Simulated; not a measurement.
# Bi2K2F12, PBE: a self-consistent calculation at fixed positions

Program: an electronic-structure code (development build), plane waves with its own PAW datasets. The cell matches entry 1537394 of the Crystallography Open Database, at 1.048 times its volume per atom.

## Input

Lengths are in Å, energies in eV and positions fractional. Keys for the starting density, mixing and convergence are left out.

```yaml
crystal:
  lattice:
    - [5.331569, 0.0, 0.0]
    - [0.0, 5.331569, 0.0]
    - [0.0, 0.0, 10.230355]
  atoms:
    - { symbol: Bi, position: [0.0, 0.0, 0.25] }
    - { symbol: Bi, position: [0.0, 0.0, 0.75] }
    - { symbol: K, position: [0.5, 0.5, 0.0] }
    - { symbol: K, position: [0.5, 0.5, 0.5] }
    - { symbol: F, position: [0.29, 0.71, 0.25] }
    - { symbol: F, position: [0.71, 0.71, 0.75] }
    - { symbol: F, position: [0.71, 0.29, 0.25] }
    - { symbol: F, position: [0.29, 0.29, 0.75] }
    - { symbol: F, position: [0.28, 0.13, 0.11] }
    - { symbol: F, position: [0.13, 0.72, 0.89] }
    - { symbol: F, position: [0.72, 0.87, 0.11] }
    - { symbol: F, position: [0.87, 0.28, 0.89] }
    - { symbol: F, position: [0.72, 0.13, 0.61] }
    - { symbol: F, position: [0.87, 0.72, 0.39] }
    - { symbol: F, position: [0.28, 0.87, 0.61] }
    - { symbol: F, position: [0.13, 0.28, 0.39] }
kpoints:
  mp_grid: { grid: [4, 4, 2], shift: [0.5, 0.5, 0.5] }
magnetization:
  spin_polarized: false
scf:
  occupations: { method: fermi_dirac }
  lower_state_search: "off"
hamiltonian:
  pseudopotentials: { kind: paw }
  xc: pbe
basis:
  ecutwfc: 420
```

## Result

- Free energy: -37567.9093 eV per cell, -2347.9943 eV per atom (its zero depends on the PAW datasets)
- Energy extrapolated to zero smearing: -37567.9016 eV per cell
- Valence electrons: 132
- k-points at the start of the run: 3
- Spin: not polarised

Electrons near each atom are the smooth valence density's integral over a sphere (radii in Å: Bi 1.40, K 1.40, F 0.96). The spheres may overlap, only waves up to 11 Å⁻¹ are summed, and the values aren't ionic charges.

| Atom | Electrons |
|---|---|
| Bi 1 | 12.56 |
| Bi 2 | 12.56 |
| K 3 | 7.84 |
| K 4 | 7.84 |
| F 5 | 6.59 |
| F 6 | 6.59 |
| F 7 | 6.59 |
| F 8 | 6.59 |
| F 9 | 6.60 |
| F 10 | 6.60 |
| F 11 | 6.60 |
| F 12 | 6.60 |
| F 13 | 6.60 |
| F 14 | 6.60 |
| F 15 | 6.60 |
| F 16 | 6.60 |

Long-wave Fourier components of the smooth valence density, as its integral over the cell times exp(-iG·r), in electrons:

| h k l | d, Å | Re | Im |
|---|---|---|---|
| 0 1 0 | 5.332 | 15.0 | 0.00 |
| 1 0 0 | 5.332 | 15.0 | 0.00 |
| 0 0 2 | 5.115 | -24.7 | 0.00 |
| 1 1 0 | 3.770 | 26.0 | 0.00 |
| 1 -1 0 | 3.770 | 26.0 | 0.00 |
| 0 1 2 | 3.691 | -22.1 | -20.6 |
| 0 1 -2 | 3.691 | -22.1 | 20.6 |
| 1 0 2 | 3.691 | -22.1 | 20.6 |
| 1 0 -2 | 3.691 | -22.1 | -20.6 |
| 1 1 1 | 3.537 | 0.00 | -0.58 |
| 1 1 -1 | 3.537 | 0.00 | 0.58 |
| 1 -1 1 | 3.537 | 0.00 | 0.58 |
| 1 -1 -1 | 3.537 | 0.00 | -0.58 |
| 1 1 2 | 3.035 | -7.61 | 0.00 |

This state isn't known to be the ground state.
